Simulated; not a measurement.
# Ba2FeMoO6, r2SCAN: a self-consistent calculation at fixed positions

Program: an electronic-structure code (development build), plane waves with its own PAW datasets. The cell is strained, with displaced atoms. It was generated, and needn't be a real material.

## Input

Lengths are in Å, energies in eV and positions fractional. Keys for the starting density, mixing and convergence are left out.

```yaml
crystal:
  lattice:
    - [-0.043342, 3.926668, 3.931021]
    - [3.874912, -0.03541, 3.92309]
    - [3.882255, 3.92608, -0.042753]
  atoms:
    - { symbol: Ba, position: [0.247262, 0.258642, 0.250942] }
    - { symbol: Ba, position: [0.741498, 0.746796, 0.76425] }
    - { symbol: Fe, position: [0.505066, 0.509462, 0.495136] }
    - { symbol: Mo, position: [0.991694, 0.008511, 0.005383] }
    - { symbol: O, position: [0.764743, 0.255454, 0.238243] }
    - { symbol: O, position: [0.233234, 0.747269, 0.250311] }
    - { symbol: O, position: [0.24816, 0.761692, 0.755693] }
    - { symbol: O, position: [0.753418, 0.239383, 0.760523] }
    - { symbol: O, position: [0.244781, 0.24288, 0.75261] }
    - { symbol: O, position: [0.753674, 0.747188, 0.241613] }
kpoints:
  mp_grid: { grid: [4, 4, 4], shift: [0.0, 0.0, 0.5] }
magnetization:
  spin_polarized: false
scf:
  occupations: { method: gaussian, width: 0.1899 }
  lower_state_search: "off"
hamiltonian:
  pseudopotentials: { kind: paw }
  xc: r2scan
basis:
  ecutwfc: 500
```

## Result

- Free energy: -24802.5956 eV per cell, -2480.2596 eV per atom (its zero depends on the PAW datasets)
- Energy extrapolated to zero smearing: -24802.5956 eV per cell
- Valence electrons: 86
- k-points at the start of the run: 32
- Spin: not polarised

Electrons near each atom are the smooth valence density's integral over a sphere (radii in Å: Ba 1.40, Fe 1.40, Mo 1.40, O 0.95). The spheres may overlap, only waves up to 11 Å⁻¹ are summed, and the values aren't ionic charges.

| Atom | Electrons |
|---|---|
| Ba 1 | 7.47 |
| Ba 2 | 7.47 |
| Fe 3 | 16.19 |
| Mo 4 | 13.79 |
| O 5 | 5.81 |
| O 6 | 5.78 |
| O 7 | 5.78 |
| O 8 | 5.78 |
| O 9 | 5.77 |
| O 10 | 5.79 |

Long-wave Fourier components of the smooth valence density, as its integral over the cell times exp(-iG·r), in electrons:

| h k l | d, Å | Re | Im |
|---|---|---|---|
| 1 0 0 | 4.559 | -1.92 | 0.92 |
| 0 0 1 | 4.558 | -1.43 | -0.75 |
| 0 1 0 | 4.546 | -3.05 | 0.31 |
| 1 1 1 | 4.492 | -2.01 | 0.50 |
| 1 1 0 | 3.948 | 22.0 | -1.86 |
| 1 0 1 | 3.944 | 22.2 | 0.22 |
| 0 1 1 | 3.900 | 22.1 | 0.42 |
| 0 1 -1 | 2.803 | 15.2 | -2.35 |
| 1 0 -1 | 2.793 | 15.1 | 1.68 |
| 1 -1 0 | 2.786 | 15.1 | 1.00 |
| 2 1 1 | 2.778 | 15.0 | -3.14 |
| 1 1 2 | 2.760 | 14.9 | -0.28 |
| 1 2 1 | 2.757 | 14.8 | -1.03 |
| 1 1 -1 | 2.390 | -4.39 | 1.27 |

This state isn't known to be the ground state.
